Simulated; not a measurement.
# PtAl, a composed functional: a self-consistent calculation at fixed positions

Program: an electronic-structure code (development build), plane waves with its own PAW datasets. The cell is a crystal's, with a point defect. It was generated, and needn't be a real material.

## Input

Lengths are in Å, energies in eV and positions fractional. Keys for the starting density, mixing and convergence are left out.

```yaml
crystal:
  lattice:
    - [-0.025824, 2.832463, 2.830549]
    - [2.925048, -0.017476, 2.822201]
    - [2.940193, 2.83926, -0.03262]
  atoms:
    - { symbol: Pt, position: [0.931936, 0.074033, 0.007206] }
    - { symbol: Al, position: [0.209849, 0.323891, 0.234724] }
kpoints:
  mp_grid: { grid: [5, 5, 5], shift: [0.0, 0.0, 0.5] }
magnetization:
  spin_polarized: false
scf:
  occupations: { method: fermi_dirac }
  lower_state_search: "off"
hamiltonian:
  pseudopotentials: { kind: paw }
  xc: { exchange: r2scan, correlation: pbesol }
basis:
  ecutwfc: 500
```

## Result

- Free energy: -13093.2682 eV per cell, -6546.6341 eV per atom (its zero depends on the PAW datasets)
- Energy extrapolated to zero smearing: -13093.2549 eV per cell
- Valence electrons: 21
- k-points at the start of the run: 63
- Spin: not polarised

Electrons near each atom are the smooth valence density's integral over a sphere (radii in Å: Pt 1.40, Al 1.40). The spheres may overlap, only waves up to 11 Å⁻¹ are summed, and the values aren't ionic charges.

| Atom | Electrons |
|---|---|
| Pt 1 | 17.06 |
| Al 2 | 2.23 |

Long-wave Fourier components of the smooth valence density, as its integral over the cell times exp(-iG·r), in electrons:

| h k l | d, Å | Re | Im |
|---|---|---|---|
| 0 0 1 | 3.342 | 12.0 | -1.24 |
| 1 0 0 | 3.331 | 11.0 | 4.30 |
| 0 1 0 | 3.320 | 10.3 | -5.93 |
| 1 1 1 | 3.292 | 11.8 | -0.33 |
| 0 1 1 | 2.945 | 8.95 | -5.11 |
| 1 0 1 | 2.845 | 9.27 | 3.73 |
| 1 1 0 | 2.842 | 9.99 | -0.30 |
| 1 0 -1 | 2.060 | 5.91 | 3.05 |
| 1 -1 0 | 2.050 | 4.12 | 5.13 |
| 1 1 2 | 2.042 | 6.52 | -0.84 |
| 1 2 1 | 2.031 | 5.54 | -3.38 |
| 0 1 -1 | 2.019 | 5.88 | -2.62 |
| 2 1 1 | 2.002 | 5.93 | 2.15 |
| 1 -1 -1 | 1.772 | 3.11 | 3.89 |

This state isn't known to be the ground state.
